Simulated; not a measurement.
# LiNaS2, PBE: a self-consistent calculation at fixed positions

Program: an electronic-structure code (development build), plane waves with its own PAW datasets. The cell is a known structure type with other elements put in, at an estimated volume. It was generated, and needn't be a real material.

## Input

Lengths are in Å, energies in eV and positions fractional. Keys for the starting density, mixing and convergence are left out.

```yaml
crystal:
  lattice:
    - [1.739959, 3.013695, 0.0]
    - [-1.739959, 3.013695, 0.0]
    - [-1.739959, 1.004562, 6.881589]
  atoms:
    - { symbol: Li, position: [0.0, 0.0, 0.0] }
    - { symbol: Na, position: [0.5, 0.0, 0.5] }
    - { symbol: S, position: [0.274, 0.452, 0.822] }
    - { symbol: S, position: [0.726, 0.548, 0.178] }
kpoints:
  mp_grid: { grid: [6, 6, 3], shift: [0.0, 0.0, 0.5] }
magnetization:
  spin_polarized: false
scf:
  occupations: { method: fermi_dirac, width: 0.0747 }
  lower_state_search: "off"
hamiltonian:
  pseudopotentials: { kind: paw }
  xc: pbe
basis:
  ecutwfc: 420
```

## Result

- Free energy: -3496.6537 eV per cell, -874.1634 eV per atom (its zero depends on the PAW datasets)
- Energy extrapolated to zero smearing: -3496.6126 eV per cell
- Valence electrons: 24
- k-points at the start of the run: 34
- Spin: not polarised

Electrons near each atom are the smooth valence density's integral over a sphere (radii in Å: Li 1.40, Na 1.40, S 1.32). The spheres may overlap, only waves up to 11 Å⁻¹ are summed, and the values aren't ionic charges.

| Atom | Electrons |
|---|---|
| Li 1 | 3.44 |
| Na 2 | 8.24 |
| S 3 | 5.10 |
| S 4 | 5.10 |

Long-wave Fourier components of the smooth valence density, as its integral over the cell times exp(-iG·r), in electrons:

| h k l | d, Å | Re | Im |
|---|---|---|---|
| 0 0 1 | 6.882 | -1.07 | 0.00 |
| 0 0 2 | 3.441 | 4.95 | 0.00 |
| 0 1 1 | 2.982 | -5.53 | 0.00 |
| 1 0 0 | 2.982 | -5.53 | 0.00 |
| 1 1 0 | 2.982 | -5.53 | 0.00 |
| 0 1 0 | 2.893 | 3.76 | 0.00 |
| 1 0 -1 | 2.893 | 3.76 | 0.00 |
| 1 1 1 | 2.893 | 3.76 | 0.00 |
| 0 1 2 | 2.603 | 11.2 | 0.00 |
| 1 0 1 | 2.603 | 11.2 | 0.00 |
| 1 1 -1 | 2.603 | 11.2 | 0.00 |
| 0 1 -1 | 2.434 | -6.56 | 0.00 |
| 1 0 -2 | 2.434 | -6.56 | 0.00 |
| 1 1 2 | 2.434 | -6.56 | 0.00 |

This state isn't known to be the ground state.
